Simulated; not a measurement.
# NaF6RhRb2, PBE: a self-consistent calculation at fixed positions

Program: an electronic-structure code (development build), plane waves with its own PAW datasets. The cell is a known structure type with other elements put in, at an estimated volume. It was generated, and needn't be a real material.

## Input

Lengths are in Å, energies in eV and positions fractional. Keys for the starting density, mixing and convergence are left out.

```yaml
crystal:
  lattice:
    - [0.0, 4.327712, 4.327712]
    - [4.327712, 0.0, 4.327712]
    - [4.327712, 4.327712, 0.0]
  atoms:
    - { symbol: Na, position: [0.5, 0.5, 0.5] }
    - { symbol: F, position: [0.776, 0.224, 0.224] }
    - { symbol: F, position: [0.224, 0.776, 0.224] }
    - { symbol: F, position: [0.224, 0.776, 0.776] }
    - { symbol: F, position: [0.776, 0.224, 0.776] }
    - { symbol: F, position: [0.224, 0.224, 0.776] }
    - { symbol: F, position: [0.776, 0.776, 0.224] }
    - { symbol: Rh, position: [0.0, 0.0, 0.0] }
    - { symbol: Rb, position: [0.25, 0.25, 0.25] }
    - { symbol: Rb, position: [0.75, 0.75, 0.75] }
kpoints:
  mp_grid: { grid: [4, 4, 4], shift: [0.0, 0.0, 0.0] }
magnetization:
  spin_polarized: false
scf:
  occupations: { method: methfessel_paxton, width: 0.2255 }
  lower_state_search: "off"
hamiltonian:
  pseudopotentials: { kind: paw }
  xc: pbe
basis:
  ecutwfc: 420
```

## Result

- Free energy: -19281.0815 eV per cell, -1928.1082 eV per atom (its zero depends on the PAW datasets)
- Energy extrapolated to zero smearing: -19281.0815 eV per cell
- Valence electrons: 86
- k-points at the start of the run: 8
- Spin: not polarised

Electrons near each atom are the smooth valence density's integral over a sphere (radii in Å: Na 1.40, F 0.96, Rh 1.40, Rb 1.40). The spheres may overlap, only waves up to 11 Å⁻¹ are summed, and the values aren't ionic charges.

| Atom | Electrons |
|---|---|
| Na 1 | 8.26 |
| F 2 | 6.73 |
| F 3 | 6.73 |
| F 4 | 6.73 |
| F 5 | 6.73 |
| F 6 | 6.73 |
| F 7 | 6.73 |
| Rh 8 | 17.04 |
| Rb 9 | 7.45 |
| Rb 10 | 7.45 |

Long-wave Fourier components of the smooth valence density, as its integral over the cell times exp(-iG·r), in electrons:

| h k l | d, Å | Re | Im |
|---|---|---|---|
| 0 0 1 | 4.997 | 12.5 | 0.00 |
| 0 1 0 | 4.997 | 12.5 | 0.00 |
| 1 0 0 | 4.997 | 12.5 | 0.00 |
| 1 1 1 | 4.997 | 12.5 | 0.00 |
| 0 1 1 | 4.328 | 22.0 | 0.00 |
| 1 0 1 | 4.328 | 22.0 | 0.00 |
| 1 1 0 | 4.328 | 22.0 | 0.00 |
| 0 1 -1 | 3.060 | 16.0 | 0.00 |
| 1 0 -1 | 3.060 | 16.0 | 0.00 |
| 1 1 2 | 3.060 | 16.0 | 0.00 |
| 1 2 1 | 3.060 | 16.0 | 0.00 |
| 1 -1 0 | 3.060 | 16.0 | 0.00 |
| 2 1 1 | 3.060 | 16.0 | 0.00 |
| 0 1 2 | 2.610 | 1.58 | 0.00 |

This state isn't known to be the ground state.
